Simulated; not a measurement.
# Ni5Se8Au, PBE: a self-consistent calculation at fixed positions

Program: an electronic-structure code (development build), plane waves with its own PAW datasets. The cell is a known structure type with other elements put in, then strained and with its atoms displaced. It was generated, and needn't be a real material.

## Input

Lengths are in Å, energies in eV and positions fractional. Keys for the starting density, mixing and convergence are left out.

```yaml
crystal:
  lattice:
    - [-0.035377, 3.532368, 0.042065]
    - [9.021906, -1.859863, -0.036852]
    - [2.132751, -0.126881, -8.527499]
  atoms:
    - { symbol: Ni, position: [0.535708, 0.000847, 0.533871] }
    - { symbol: Se, position: [0.220027, 0.498501, 0.675304] }
    - { symbol: Se, position: [0.763414, 0.520786, 0.330135] }
    - { symbol: Se, position: [0.641096, 0.179466, 0.687854] }
    - { symbol: Se, position: [0.416821, 0.804214, 0.347589] }
    - { symbol: Ni, position: [0.208137, 0.295554, 0.48375] }
    - { symbol: Ni, position: [0.787671, 0.694483, 0.497912] }
    - { symbol: Au, position: [0.032875, 0.010843, 0.020233] }
    - { symbol: Se, position: [0.644049, 0.326555, 0.023175] }
    - { symbol: Se, position: [0.27006, 0.685812, 0.006134] }
    - { symbol: Ni, position: [0.744359, 0.583498, 0.85494] }
    - { symbol: Ni, position: [0.216965, 0.414498, 0.171586] }
    - { symbol: Se, position: [0.911569, 0.845802, 0.677121] }
    - { symbol: Se, position: [0.982914, 0.149563, 0.320777] }
kpoints:
  mp_grid: { grid: [5, 2, 2], shift: [0.0, 0.0, 0.5] }
magnetization:
  spin_polarized: false
scf:
  occupations: { method: fermi_dirac }
  lower_state_search: "off"
hamiltonian:
  pseudopotentials: { kind: paw }
  xc: pbe
basis:
  ecutwfc: 420
```

## Result

- Free energy: -86100.3024 eV per cell, -6150.0216 eV per atom (its zero depends on the PAW datasets)
- Energy extrapolated to zero smearing: -86100.1299 eV per cell
- Valence electrons: 237
- k-points at the start of the run: 10
- Spin: not polarised

Electrons near each atom are the smooth valence density's integral over a sphere (radii in Å: Ni 1.38, Se 1.40, Au 1.40). The spheres may overlap, only waves up to 11 Å⁻¹ are summed, and the values aren't ionic charges.

| Atom | Electrons |
|---|---|
| Ni 1 | 17.71 |
| Se 2 | 14.86 |
| Se 3 | 14.92 |
| Se 4 | 14.88 |
| Se 5 | 15.12 |
| Ni 6 | 17.59 |
| Ni 7 | 18.06 |
| Au 8 | 17.52 |
| Se 9 | 14.92 |
| Se 10 | 14.84 |
| Ni 11 | 17.60 |
| Ni 12 | 17.68 |
| Se 13 | 15.07 |
| Se 14 | 15.03 |

Long-wave Fourier components of the smooth valence density, as its integral over the cell times exp(-iG·r), in electrons:

| h k l | d, Å | Re | Im |
|---|---|---|---|
| 0 1 0 | 8.731 | -19.5 | 1.33 |
| 0 0 1 | 8.522 | -26.6 | -3.16 |
| 0 1 1 | 7.013 | -29.7 | 2.38 |
| 0 1 -1 | 5.468 | -2.89 | -8.27 |
| 0 2 0 | 4.365 | 2.68 | -7.54 |
| 0 2 1 | 4.338 | 32.2 | 4.29 |
| 0 0 2 | 4.261 | 27.8 | -5.84 |
| 0 1 2 | 4.261 | -0.30 | -5.29 |
| 0 2 -1 | 3.550 | 1.35 | -4.55 |
| 0 1 -2 | 3.507 | 34.4 | 15.6 |
| 0 2 2 | 3.507 | 12.6 | -11.7 |
| 1 -1 0 | 3.470 | 15.4 | 7.67 |
| 1 0 0 | 3.452 | 6.79 | 9.39 |
| 1 -1 -1 | 3.298 | -24.2 | -10.8 |

This state isn't known to be the ground state.
